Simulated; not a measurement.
# H4K2N2, PBE: a self-consistent calculation at fixed positions

Program: an electronic-structure code (development build), plane waves with its own PAW datasets. The cell is strained, with displaced atoms. It was generated, and needn't be a real material.

## Input

Lengths are in Å, energies in eV and positions fractional. Keys for the starting density, mixing and convergence are left out.

```yaml
crystal:
  lattice:
    - [4.48338, -0.07154, 0.031351]
    - [-0.060901, 4.1886, 0.007808]
    - [-0.572474, 0.022192, 6.312187]
  atoms:
    - { symbol: H, position: [0.294356, 0.049971, 0.880827] }
    - { symbol: H, position: [0.707859, 0.531101, 0.118774] }
    - { symbol: H, position: [0.714958, 0.967248, 0.123954] }
    - { symbol: H, position: [0.292333, 0.468994, 0.878902] }
    - { symbol: K, position: [0.231567, 0.25276, 0.294844] }
    - { symbol: K, position: [0.7812, 0.751801, 0.706118] }
    - { symbol: "N", position: [0.295734, 0.249398, 0.774434] }
    - { symbol: "N", position: [0.707048, 0.752515, 0.21968] }
kpoints:
  mp_grid: { grid: [4, 4, 3], shift: [0.0, 0.0, 0.0] }
magnetization:
  spin_polarized: false
scf:
  occupations: { method: fermi_dirac, width: 0.0297 }
  lower_state_search: "off"
hamiltonian:
  pseudopotentials: { kind: paw }
  xc: pbe
basis:
  ecutwfc: 420
```

## Result

- Free energy: -3909.1134 eV per cell, -488.6392 eV per atom (its zero depends on the PAW datasets)
- Energy extrapolated to zero smearing: -3909.1134 eV per cell
- Valence electrons: 32
- k-points at the start of the run: 26
- Spin: not polarised

Electrons near each atom are the smooth valence density's integral over a sphere (radii in Å: H 0.66, K 1.40, N 1.02). The spheres may overlap, only waves up to 11 Å⁻¹ are summed, and the values aren't ionic charges.

| Atom | Electrons |
|---|---|
| H 1 | 0.89 |
| H 2 | 0.80 |
| H 3 | 0.87 |
| H 4 | 0.79 |
| K 5 | 7.82 |
| K 6 | 7.82 |
| N 7 | 5.00 |
| N 8 | 4.99 |

Long-wave Fourier components of the smooth valence density, as its integral over the cell times exp(-iG·r), in electrons:

| h k l | d, Å | Re | Im |
|---|---|---|---|
| 0 0 1 | 6.316 | -0.08 | 0.04 |
| 1 0 0 | 4.466 | -1.12 | -0.05 |
| 0 1 0 | 4.187 | 0.01 | -0.06 |
| 1 0 -1 | 3.799 | 0.55 | -0.17 |
| 1 0 1 | 3.511 | -3.18 | 0.53 |
| 0 1 1 | 3.497 | -2.53 | 0.20 |
| 0 1 -1 | 3.483 | 2.51 | 0.05 |
| 0 0 2 | 3.158 | -15.9 | -0.19 |
| 1 -1 0 | 3.102 | 17.9 | -0.28 |
| 1 1 0 | 3.010 | -17.4 | 0.69 |
| 1 -1 -1 | 2.853 | -4.67 | 0.08 |
| 1 1 -1 | 2.775 | 4.39 | -0.17 |
| 1 -1 1 | 2.719 | 2.11 | 0.09 |
| 1 0 -2 | 2.686 | -8.27 | 0.24 |

This state isn't known to be the ground state.
